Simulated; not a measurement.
# Sc3SnSi, a composed functional: a self-consistent calculation at fixed positions

Program: an electronic-structure code (development build), plane waves with its own PAW datasets. The cell is a known structure type with other elements put in, at an estimated volume. It was generated, and needn't be a real material.

## Input

Lengths are in Å, energies in eV and positions fractional. Keys for the starting density, mixing and convergence are left out.

```yaml
crystal:
  lattice:
    - [4.703798, 0.0, 0.0]
    - [0.0, 4.703798, 0.0]
    - [0.0, 0.0, 4.703798]
  atoms:
    - { symbol: Sc, position: [0.0, 0.5, 0.5] }
    - { symbol: Sc, position: [0.5, 0.0, 0.5] }
    - { symbol: Sc, position: [0.5, 0.5, 0.0] }
    - { symbol: Sn, position: [0.0, 0.0, 0.0] }
    - { symbol: Si, position: [0.5, 0.5, 0.5] }
kpoints:
  mp_grid: { grid: [2, 2, 2], shift: [0, 0, 0] }
magnetization:
  spin_polarized: false
scf:
  occupations: { method: fermi_dirac }
hamiltonian:
  pseudopotentials: { kind: paw }
  xc:
    exchange: pbe
    correlation: pbe
    exx: { coeff: 0.271, omega: 0.166 }
basis:
  ecutwfc: 420
```

## Result

The hybrid ran on the mesh above. Its free energy and density were then corrected to a 4×4×4 mesh, by adding the change that a PBE run showed between the two meshes.

- Free energy: -13074.6117 eV per cell, -2614.9223 eV per atom (its zero depends on the PAW datasets)
- Valence electrons: 51
- k-points at the start of the run: 4
- Spin: not polarised

Electrons near each atom are the smooth valence density's integral over a sphere (radii in Å: Sc 1.40, Sn 1.40, Si 1.40). The spheres may overlap, only waves up to 11 Å⁻¹ are summed, and the values aren't ionic charges.

| Atom | Electrons |
|---|---|
| Sc 1 | 9.74 |
| Sc 2 | 9.74 |
| Sc 3 | 9.74 |
| Sn 4 | 12.24 |
| Si 5 | 4.35 |

Long-wave Fourier components of the smooth valence density, as its integral over the cell times exp(-iG·r), in electrons:

| h k l | d, Å | Re | Im |
|---|---|---|---|
| 0 0 1 | 4.704 | -0.12 | 0.00 |
| 0 1 0 | 4.704 | -0.12 | 0.00 |
| 1 0 0 | 4.704 | -0.12 | 0.00 |
| 0 1 1 | 3.326 | 3.73 | 0.00 |
| 0 1 -1 | 3.326 | 3.73 | 0.00 |
| 1 0 1 | 3.326 | 3.73 | 0.00 |
| 1 0 -1 | 3.326 | 3.73 | 0.00 |
| 1 1 0 | 3.326 | 3.73 | 0.00 |
| 1 -1 0 | 3.326 | 3.73 | 0.00 |
| 1 1 1 | 2.716 | 23.8 | 0.00 |
| 1 1 -1 | 2.716 | 23.8 | 0.00 |
| 1 -1 1 | 2.716 | 23.8 | 0.00 |
| 1 -1 -1 | 2.716 | 23.8 | 0.00 |
| 0 0 2 | 2.352 | 21.5 | 0.00 |

This state isn't known to be the ground state.
